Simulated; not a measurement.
# Yb2P2As2, r2SCAN0: a self-consistent calculation at fixed positions

Program: an electronic-structure code (development build), plane waves with its own PAW datasets. The cell is a known structure type with other elements put in, at an estimated volume. It was generated, and needn't be a real material.

## Input

Lengths are in Å, energies in eV and positions fractional. Keys for the starting density, mixing and convergence are left out.

```yaml
crystal:
  lattice:
    - [0.0, 0.0, 4.845483]
    - [3.479582, 0.0, 0.0]
    - [1.739791, 6.196309, -2.422742]
  atoms:
    - { symbol: Yb, position: [0.6188, 0.8812, 0.2376] }
    - { symbol: Yb, position: [0.3812, 0.1188, 0.7624] }
    - { symbol: P, position: [0.221, 0.5, 0.0] }
    - { symbol: P, position: [0.779, 0.5, 0.0] }
    - { symbol: As, position: [0.211, 0.789, 0.422] }
    - { symbol: As, position: [0.789, 0.211, 0.578] }
kpoints:
  mp_grid: { grid: [3, 3, 2], shift: [0, 0, 0] }
magnetization:
  spin_polarized: false
scf:
  occupations: { method: gaussian, width: 0.0258 }
hamiltonian:
  pseudopotentials: { kind: paw }
  xc: r2scan0
basis:
  ecutwfc: 500
```

## Result

The hybrid ran on the mesh above. Its free energy and density were then corrected to a 4×5×3 mesh, by adding the change that an r2SCAN run showed between the two meshes.

- Free energy: -38845.0189 eV per cell, -6474.1698 eV per atom (its zero depends on the PAW datasets)
- Valence electrons: 88
- k-points at the start of the run: 10
- Spin: not polarised

Electrons near each atom are the smooth valence density's integral over a sphere (radii in Å: Yb 1.40, P 1.39, As 1.40). The spheres may overlap, only waves up to 11 Å⁻¹ are summed, and the values aren't ionic charges.

| Atom | Electrons |
|---|---|
| Yb 1 | 22.60 |
| Yb 2 | 22.60 |
| P 3 | 4.90 |
| P 4 | 4.90 |
| As 5 | 14.06 |
| As 6 | 14.06 |

Long-wave Fourier components of the smooth valence density, as its integral over the cell times exp(-iG·r), in electrons:

| h k l | d, Å | Re | Im |
|---|---|---|---|
| 0 0 1 | 6.196 | -12.4 | 0.00 |
| 1 0 0 | 4.513 | -22.1 | 0.00 |
| 1 0 -1 | 4.513 | -22.1 | 0.00 |
| 0 1 0 | 3.350 | 26.6 | 0.00 |
| 0 1 1 | 3.350 | 26.6 | 0.00 |
| 1 0 1 | 3.144 | 7.90 | 0.00 |
| 1 0 -2 | 3.144 | 7.91 | 0.00 |
| 0 0 2 | 3.098 | -18.0 | 0.00 |
| 1 1 0 | 2.826 | -13.0 | 0.00 |
| 1 -1 -1 | 2.826 | -13.0 | 0.00 |
| 0 1 2 | 2.661 | -33.8 | 0.00 |
| 0 1 -1 | 2.661 | -33.9 | 0.00 |
| 1 1 1 | 2.571 | -18.5 | 0.00 |
| 1 1 -1 | 2.571 | -18.5 | 0.00 |

This state isn't known to be the ground state.
